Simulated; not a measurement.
# Li2S2H2Zn2Br4, r2SCAN: a self-consistent calculation at fixed positions

Program: an electronic-structure code (development build), plane waves with its own PAW datasets. The cell is a stack of two films. It was generated, and needn't be a real material.

## Input

Lengths are in Å, energies in eV and positions fractional. Keys for the starting density, mixing and convergence are left out.

```yaml
crystal:
  lattice:
    - [3.904118, 0.010796, 5.9e-05]
    - [-0.995817, 3.616974, -0.002282]
    - [0.000275, -0.011377, 18.450603]
  atoms:
    - { symbol: Li, position: [0.908243, 0.587465, 0.039449] }
    - { symbol: Li, position: [0.916589, 0.581028, 0.230316] }
    - { symbol: S, position: [0.926652, 0.03835, 0.321535] }
    - { symbol: S, position: [0.422074, 0.488542, 0.134906] }
    - { symbol: H, position: [0.453356, 0.17913, 0.138638] }
    - { symbol: H, position: [0.563829, 0.032336, 0.313336] }
    - { symbol: Zn, position: [0.6304, 0.453422, 0.531185] }
    - { symbol: Zn, position: [0.651075, 0.453381, 0.838139] }
    - { symbol: Br, position: [0.959154, 0.083018, 0.599878] }
    - { symbol: Br, position: [0.984657, 0.098616, 0.89566] }
    - { symbol: Br, position: [0.360963, 0.787646, 0.46016] }
    - { symbol: Br, position: [0.304761, 0.782006, 0.759278] }
kpoints:
  mp_grid: { grid: [5, 5, 1], shift: [0.0, 0.0, 0.0] }
magnetization:
  spin_polarized: false
scf:
  occupations: { method: methfessel_paxton, width: 0.249 }
  lower_state_search: "off"
hamiltonian:
  pseudopotentials: { kind: paw }
  xc: r2scan
basis:
  ecutwfc: 500
```

## Result

- Free energy: -20083.8256 eV per cell, -1673.6521 eV per atom (its zero depends on the PAW datasets)
- Energy extrapolated to zero smearing: -20083.8239 eV per cell
- Valence electrons: 72
- k-points at the start of the run: 13
- Spin: not polarised

Electrons near each atom are the smooth valence density's integral over a sphere (radii in Å: Li 1.40, S 1.32, H 0.66, Zn 1.40, Br 1.40). The spheres may overlap, only waves up to 11 Å⁻¹ are summed, and the values aren't ionic charges.

| Atom | Electrons |
|---|---|
| Li 1 | 2.35 |
| Li 2 | 2.64 |
| S 3 | 5.35 |
| S 4 | 5.64 |
| H 5 | 0.92 |
| H 6 | 0.69 |
| Zn 7 | 11.13 |
| Zn 8 | 11.07 |
| Br 9 | 6.14 |
| Br 10 | 6.18 |
| Br 11 | 6.18 |
| Br 12 | 6.08 |

Long-wave Fourier components of the smooth valence density, as its integral over the cell times exp(-iG·r), in electrons:

| h k l | d, Å | Re | Im |
|---|---|---|---|
| 0 0 1 | 18.451 | -7.08 | 10.7 |
| 0 0 2 | 9.225 | 2.96 | 6.37 |
| 0 0 3 | 6.150 | -23.4 | 6.89 |
| 0 0 4 | 4.613 | -2.50 | -17.0 |
| 1 0 0 | 3.767 | -5.60 | 11.1 |
| 1 0 -1 | 3.691 | 7.76 | 2.23 |
| 1 0 1 | 3.691 | -0.07 | -4.96 |
| 0 0 5 | 3.690 | -5.46 | 1.22 |
| 0 1 0 | 3.620 | -12.2 | -1.80 |
| 0 1 -1 | 3.553 | -4.80 | 2.33 |
| 0 1 1 | 3.551 | -0.62 | -5.23 |
| 1 0 -2 | 3.488 | 0.62 | 2.37 |
| 1 0 2 | 3.487 | -7.53 | 3.91 |
| 0 1 -2 | 3.371 | -4.23 | -4.97 |

This state isn't known to be the ground state.
